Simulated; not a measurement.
# V2Mg2O8Sr2, LDA: a self-consistent calculation at fixed positions

Program: an electronic-structure code (development build), plane waves with its own PAW datasets. The cell is a known structure type with other elements put in, then strained and with its atoms displaced. It was generated, and needn't be a real material.

## Input

Lengths are in Å, energies in eV and positions fractional. Keys for the starting density, mixing and convergence are left out.

```yaml
crystal:
  lattice:
    - [3.072457, 4.714369, 0.012205]
    - [3.061969, -4.707515, -0.012331]
    - [0.00014, -0.017772, -6.821328]
  atoms:
    - { symbol: V, position: [0.858072, 0.149374, 0.753832] }
    - { symbol: V, position: [0.151331, 0.84976, 0.252829] }
    - { symbol: Mg, position: [0.496108, 0.50045, 0.997747] }
    - { symbol: Mg, position: [0.494728, 0.491441, 0.502207] }
    - { symbol: O, position: [0.735544, 0.778929, 0.743726] }
    - { symbol: O, position: [0.266697, 0.226812, 0.248637] }
    - { symbol: O, position: [0.761349, 0.735956, 0.248218] }
    - { symbol: O, position: [0.232209, 0.266706, 0.75152] }
    - { symbol: O, position: [0.26335, 0.744089, 0.469409] }
    - { symbol: O, position: [0.740752, 0.251808, 0.966028] }
    - { symbol: O, position: [0.741766, 0.256164, 0.532379] }
    - { symbol: O, position: [0.261446, 0.740882, 0.032785] }
    - { symbol: Sr, position: [0.160538, 0.836379, 0.751162] }
    - { symbol: Sr, position: [0.831309, 0.158676, 0.252127] }
kpoints:
  mp_grid: { grid: [4, 4, 3], shift: [0.0, 0.0, 0.0] }
magnetization:
  spin_polarized: false
scf:
  occupations: { method: tetrahedron }
  lower_state_search: "off"
hamiltonian:
  pseudopotentials: { kind: paw }
  xc: lda
basis:
  ecutwfc: 420
```

## Result

- Free energy: -20866.8424 eV per cell, -1490.4887 eV per atom (its zero depends on the PAW datasets)
- Valence electrons: 114
- k-points at the start of the run: 26
- Spin: not polarised

Electrons near each atom are the smooth valence density's integral over a sphere (radii in Å: V 1.40, Mg 1.40, O 0.95, Sr 1.40). The spheres may overlap, only waves up to 11 Å⁻¹ are summed, and the values aren't ionic charges.

| Atom | Electrons |
|---|---|
| V 1 | 13.33 |
| V 2 | 13.15 |
| Mg 3 | 8.88 |
| Mg 4 | 8.88 |
| O 5 | 5.63 |
| O 6 | 5.61 |
| O 7 | 5.60 |
| O 8 | 5.63 |
| O 9 | 5.68 |
| O 10 | 5.68 |
| O 11 | 5.67 |
| O 12 | 5.67 |
| Sr 13 | 8.53 |
| Sr 14 | 8.54 |

Long-wave Fourier components of the smooth valence density, as its integral over the cell times exp(-iG·r), in electrons:

| h k l | d, Å | Re | Im |
|---|---|---|---|
| 0 0 1 | 6.821 | -0.07 | 0.32 |
| 1 0 0 | 5.146 | 1.97 | -0.61 |
| 0 1 0 | 5.136 | 3.40 | -0.30 |
| 1 -1 0 | 4.711 | 3.71 | 1.10 |
| 1 0 -1 | 4.114 | 8.96 | -0.83 |
| 0 1 1 | 4.109 | 9.41 | -0.20 |
| 1 0 1 | 4.103 | -8.79 | 0.85 |
| 0 1 -1 | 4.097 | -9.40 | 0.19 |
| 1 -1 -1 | 3.886 | 11.6 | 0.02 |
| 1 -1 1 | 3.867 | -11.6 | 1.44 |
| 0 0 2 | 3.411 | -15.5 | 0.44 |
| 1 1 0 | 3.067 | 40.4 | 0.84 |
| 1 0 -2 | 2.847 | -29.1 | -0.79 |
| 0 1 2 | 2.845 | -28.3 | 0.15 |

This state isn't known to be the ground state.
